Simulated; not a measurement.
# Y2B2O7, r2SCAN: a self-consistent calculation at fixed positions

Program: an electronic-structure code (development build), plane waves with its own PAW datasets. The cell is a known structure type with other elements put in, at an estimated volume. It was generated, and needn't be a real material.

## Input

Lengths are in Å, energies in eV and positions fractional. Keys for the starting density, mixing and convergence are left out.

```yaml
crystal:
  lattice:
    - [3.30851, 4.315595, 0.0]
    - [3.30851, -4.315595, 0.0]
    - [0.92374, 0.0, -4.448819]
  atoms:
    - { symbol: "Y", position: [0.30621, 0.69379, 0.0] }
    - { symbol: "Y", position: [0.69379, 0.30621, 0.0] }
    - { symbol: B, position: [0.21759, 0.21759, 0.5868] }
    - { symbol: B, position: [0.78241, 0.78241, 0.4132] }
    - { symbol: O, position: [0.0, 0.0, 0.5] }
    - { symbol: O, position: [0.3794, 0.3794, 0.2847] }
    - { symbol: O, position: [0.6206, 0.6206, 0.7153] }
    - { symbol: O, position: [0.38491, 0.08649, 0.7774] }
    - { symbol: O, position: [0.91351, 0.61509, 0.2226] }
    - { symbol: O, position: [0.61509, 0.91351, 0.2226] }
    - { symbol: O, position: [0.08649, 0.38491, 0.7774] }
kpoints:
  mp_grid: { grid: [4, 4, 4], shift: [0.5, 0.5, 0.5] }
magnetization:
  spin_polarized: false
scf:
  occupations: { method: cold, width: 0.0136 }
  lower_state_search: "off"
hamiltonian:
  pseudopotentials: { kind: paw }
  xc: r2scan
total_charge: 2
basis:
  ecutwfc: 500
```

## Result

- Free energy: -12032.8528 eV per cell, -1093.8957 eV per atom (its zero depends on the PAW datasets)
- Energy extrapolated to zero smearing: -12032.8527 eV per cell
- Valence electrons: 68
- k-points at the start of the run: 20
- Spin: not polarised

Electrons near each atom are the smooth valence density's integral over a sphere (radii in Å: Y 1.40, B 1.15, O 0.95). The spheres may overlap, only waves up to 11 Å⁻¹ are summed, and the values aren't ionic charges.

| Atom | Electrons |
|---|---|
| Y 1 | 9.11 |
| Y 2 | 9.11 |
| B 3 | 3.81 |
| B 4 | 3.81 |
| O 5 | 5.58 |
| O 6 | 5.66 |
| O 7 | 5.66 |
| O 8 | 5.65 |
| O 9 | 5.65 |
| O 10 | 5.65 |
| O 11 | 5.65 |

Long-wave Fourier components of the smooth valence density, as its integral over the cell times exp(-iG·r), in electrons:

| h k l | d, Å | Re | Im |
|---|---|---|---|
| 0 1 0 | 5.181 | -6.13 | 0.00 |
| 1 0 0 | 5.181 | -6.13 | 0.00 |
| 0 0 1 | 4.449 | 7.88 | 0.00 |
| 1 -1 0 | 4.316 | 1.81 | 0.00 |
| 0 1 1 | 3.684 | -1.74 | 0.00 |
| 1 0 1 | 3.684 | -1.74 | 0.00 |
| 1 1 0 | 3.239 | -4.12 | 0.00 |
| 0 1 -1 | 3.133 | -12.8 | 0.00 |
| 1 0 -1 | 3.133 | -12.8 | 0.00 |
| 1 -1 1 | 3.098 | -17.6 | 0.00 |
| 1 -1 -1 | 3.098 | -17.6 | 0.00 |
| 1 1 1 | 2.916 | 16.5 | 0.00 |
| 1 -2 0 | 2.630 | 4.97 | 0.00 |
| 2 -1 0 | 2.630 | 4.97 | 0.00 |

This state isn't known to be the ground state.
